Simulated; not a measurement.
# Sm2Ni4Mn4, PBE: a self-consistent calculation at fixed positions

Program: an electronic-structure code (development build), plane waves with its own PAW datasets. The cell is a known structure type with other elements put in, at an estimated volume. It was generated, and needn't be a real material.

## Input

Lengths are in Å, energies in eV and positions fractional. Keys for the starting density, mixing and convergence are left out.

```yaml
crystal:
  lattice:
    - [4.02586814, 4.02586814, 0.0]
    - [6.03880171, 2.01293357, -4.62548522]
    - [2.01293357, 6.03880171, -4.62548522]
  atoms:
    - { symbol: Sm, position: [0.0, 0.0, 0.0], spin: 5.0 }
    - { symbol: Sm, position: [0.5, 0.5, 0.5], spin: -5.0 }
    - { symbol: Ni, position: [0.25, 0.0, 0.5], spin: 2.0 }
    - { symbol: Ni, position: [0.75, 0.5, 0.0], spin: -2.0 }
    - { symbol: Ni, position: [0.25, 0.5, 0.0], spin: 2.0 }
    - { symbol: Ni, position: [0.75, 0.0, 0.5], spin: -2.0 }
    - { symbol: Mn, position: [0.25, 0.125, 0.125], spin: 4.5 }
    - { symbol: Mn, position: [0.75, 0.625, 0.625], spin: -4.5 }
    - { symbol: Mn, position: [0.25, 0.375, 0.375], spin: 4.5 }
    - { symbol: Mn, position: [0.75, 0.875, 0.875], spin: -4.5 }
kpoints:
  mp_grid: { grid: [5, 4, 4], shift: [0.0, 0.5, 0.5] }
magnetization:
  spin_polarized: true
scf:
  occupations: { method: cold, width: 0.2434 }
hamiltonian:
  pseudopotentials: { kind: paw }
  xc: pbe
basis:
  ecutwfc: 420
```

## Result

- Free energy: -55441.9502 eV per cell, -5544.1950 eV per atom (its zero depends on the PAW datasets)
- Energy extrapolated to zero smearing: -55441.9514 eV per cell
- Valence electrons: 164
- k-points at the start of the run: 40 (the crystal's symmetry wasn't imposed)
- Spin: collinear
- Total spin moment of the cell: about 0.0 μB

Electrons near each atom are the smooth valence density's integral over a sphere (radii in Å: Sm 1.40, Ni 1.38, Mn 1.40). The spheres may overlap, only waves up to 11 Å⁻¹ are summed, and the values aren't ionic charges. The spin moments are the program's own, from other spheres that don't overlap.

| Atom | Electrons | Spin moment, μB |
|---|---|---|
| Sm 1 | 13.85 | 5.41 |
| Sm 2 | 13.85 | -5.41 |
| Ni 3 | 17.91 | 0.00 |
| Ni 4 | 17.91 | 0.00 |
| Ni 5 | 17.91 | 0.00 |
| Ni 6 | 17.91 | 0.00 |
| Mn 7 | 14.79 | 2.63 |
| Mn 8 | 14.79 | -2.63 |
| Mn 9 | 14.80 | 2.63 |
| Mn 10 | 14.80 | -2.63 |

Long-wave Fourier components of the smooth valence density, as its integral over the cell times exp(-iG·r), in electrons:

| h k l | d, Å | Re | Im |
|---|---|---|---|
| 0 1 1 | 4.625 | -39.4 | 0.00 |
| 1 0 1 | 3.692 | -12.1 | 0.00 |
| 1 1 0 | 3.692 | -12.1 | 0.00 |
| 1 2 1 | 3.692 | -12.1 | 0.00 |
| 1 1 2 | 3.692 | -12.1 | 0.00 |
| 0 1 -1 | 2.847 | 3.63 | 0.00 |
| 2 2 2 | 2.847 | 3.62 | 0.00 |
| 1 0 -1 | 2.448 | 39.2 | 0.00 |
| 1 -1 0 | 2.448 | 39.2 | 0.00 |
| 1 3 2 | 2.448 | 39.2 | 0.00 |
| 1 2 3 | 2.448 | 39.2 | 0.00 |
| 2 1 1 | 2.424 | 61.9 | 0.02 |
| 0 0 2 | 2.424 | 61.9 | 0.02 |
| 0 2 0 | 2.424 | 61.9 | 0.02 |

This state isn't known to be the ground state. An open f shell has many self-consistent states, and a run often ends in a higher one.
